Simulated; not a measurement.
# Ce4As4, PBE: a self-consistent calculation at fixed positions

Program: an electronic-structure code (development build), plane waves with its own PAW datasets. The cell is strained, with displaced atoms. It was generated, and needn't be a real material.

## Input

Lengths are in Å, energies in eV and positions fractional. Keys for the starting density, mixing and convergence are left out.

```yaml
crystal:
  lattice:
    - [-3.128772, 0.030571, 3.080433]
    - [2.988922, -6.020974, 2.879441]
    - [3.188327, 6.28152, 3.201129]
  atoms:
    - { symbol: Ce, position: [0.993619, 0.99538, 0.98308] }
    - { symbol: Ce, position: [0.006921, 0.492117, 0.477811] }
    - { symbol: Ce, position: [0.53837, 0.015337, 0.486784] }
    - { symbol: Ce, position: [0.455526, 0.49781, 0.017231] }
    - { symbol: As, position: [0.034885, 0.270447, 0.739552] }
    - { symbol: As, position: [0.964684, 0.721643, 0.219391] }
    - { symbol: As, position: [0.474128, 0.27069, 0.258631] }
    - { symbol: As, position: [0.486156, 0.763536, 0.767228] }
kpoints:
  mp_grid: { grid: [4, 3, 3], shift: [0.5, 0.0, 0.0] }
magnetization:
  spin_polarized: false
scf:
  occupations: { method: fermi_dirac }
  lower_state_search: "off"
hamiltonian:
  pseudopotentials: { kind: paw }
  xc: pbe
basis:
  ecutwfc: 420
```

## Result

- Free energy: -45737.3975 eV per cell, -5717.1747 eV per atom (its zero depends on the PAW datasets)
- Energy extrapolated to zero smearing: -45736.9022 eV per cell
- Valence electrons: 108
- k-points at the start of the run: 18
- Spin: not polarised

Electrons near each atom are the smooth valence density's integral over a sphere (radii in Å: Ce 1.40, As 1.40). The spheres may overlap, only waves up to 11 Å⁻¹ are summed, and the values aren't ionic charges.

| Atom | Electrons |
|---|---|
| Ce 1 | 9.25 |
| Ce 2 | 9.28 |
| Ce 3 | 9.22 |
| Ce 4 | 9.32 |
| As 5 | 14.11 |
| As 6 | 14.17 |
| As 7 | 14.21 |
| As 8 | 14.09 |

Long-wave Fourier components of the smooth valence density, as its integral over the cell times exp(-iG·r), in electrons:

| h k l | d, Å | Re | Im |
|---|---|---|---|
| 0 0 1 | 7.285 | 2.54 | -2.04 |
| 0 1 0 | 6.883 | -4.91 | -1.30 |
| 0 1 -1 | 6.142 | 0.37 | 1.08 |
| 1 0 0 | 4.390 | 0.10 | -3.38 |
| 0 1 1 | 4.327 | -0.59 | 11.5 |
| 0 1 -2 | 3.791 | 2.37 | -2.87 |
| 1 0 -1 | 3.768 | -3.14 | -3.16 |
| 1 0 1 | 3.752 | 4.87 | -0.96 |
| 1 -1 0 | 3.737 | 2.80 | 3.48 |
| 1 1 0 | 3.666 | -8.63 | 3.96 |
| 0 0 2 | 3.642 | -20.7 | 0.57 |
| 0 2 -1 | 3.618 | 4.04 | 2.19 |
| 1 -1 1 | 3.597 | -20.9 | -4.22 |
| 1 1 -1 | 3.547 | -21.3 | -1.10 |

This state isn't known to be the ground state.
